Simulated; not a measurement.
# La3Mg3Pd3, a composed functional: a self-consistent calculation at fixed positions

Program: an electronic-structure code (development build), plane waves with its own PAW datasets. The cell is a known structure type with other elements put in, at an estimated volume. It was generated, and needn't be a real material.

## Input

Lengths are in Å, energies in eV and positions fractional. Keys for the starting density, mixing and convergence are left out.

```yaml
crystal:
  lattice:
    - [7.17445356, 0.0, 0.0]
    - [-3.58722629, 6.21326165, 0.0]
    - [0.0, 0.0, 4.38786753]
  atoms:
    - { symbol: La, position: [0.42374, 0.0, 0.0] }
    - { symbol: La, position: [0.57626, 0.57626, 0.0] }
    - { symbol: La, position: [0.0, 0.42374, 0.0] }
    - { symbol: Mg, position: [0.7552, 0.0, 0.5] }
    - { symbol: Mg, position: [0.2448, 0.2448, 0.5] }
    - { symbol: Mg, position: [0.0, 0.7552, 0.5] }
    - { symbol: Pd, position: [0.0, 0.0, 0.0] }
    - { symbol: Pd, position: [0.6667, 0.3333, 0.5] }
    - { symbol: Pd, position: [0.3333, 0.6667, 0.5] }
kpoints:
  mp_grid: { grid: [3, 3, 4], shift: [0.0, 0.0, 0.0] }
magnetization:
  spin_polarized: false
scf:
  occupations: { method: gaussian, width: 0.0877 }
  lower_state_search: "off"
hamiltonian:
  pseudopotentials: { kind: paw }
  xc:
    exchange: { pbe: { weight: 1.0, kappa: 1.062, mu: 0.1341 } }
    correlation: pbesol
basis:
  ecutwfc: 420
```

## Result

- Free energy: -45021.6635 eV per cell, -5002.4071 eV per atom (its zero depends on the PAW datasets)
- Energy extrapolated to zero smearing: -45021.6484 eV per cell
- Valence electrons: 117
- k-points at the start of the run: 12
- Spin: not polarised

Electrons near each atom are the smooth valence density's integral over a sphere (radii in Å: La 1.40, Mg 1.40, Pd 1.40). The spheres may overlap, only waves up to 11 Å⁻¹ are summed, and the values aren't ionic charges.

| Atom | Electrons |
|---|---|
| La 1 | 8.30 |
| La 2 | 8.30 |
| La 3 | 8.30 |
| Mg 4 | 9.13 |
| Mg 5 | 9.13 |
| Mg 6 | 9.13 |
| Pd 7 | 17.35 |
| Pd 8 | 17.40 |
| Pd 9 | 17.40 |

Long-wave Fourier components of the smooth valence density, as its integral over the cell times exp(-iG·r), in electrons:

| h k l | d, Å | Re | Im |
|---|---|---|---|
| 0 1 0 | 6.213 | 3.11 | 0.00 |
| 1 0 0 | 6.213 | 3.11 | 0.00 |
| 1 -1 0 | 6.213 | 3.09 | 0.00 |
| 0 0 1 | 4.388 | -19.6 | 0.00 |
| 1 1 0 | 3.587 | 26.2 | 5.75 |
| 1 -2 0 | 3.587 | 26.2 | 5.75 |
| 2 -1 0 | 3.587 | 26.2 | -5.75 |
| 0 1 1 | 3.584 | 14.2 | 0.00 |
| 0 1 -1 | 3.584 | 14.2 | 0.00 |
| 1 0 1 | 3.584 | 14.2 | 0.00 |
| 1 0 -1 | 3.584 | 14.2 | 0.00 |
| 1 -1 1 | 3.584 | 14.2 | 0.00 |
| 1 -1 -1 | 3.584 | 14.2 | 0.00 |
| 0 2 0 | 3.107 | 1.93 | 0.00 |

This state isn't known to be the ground state.
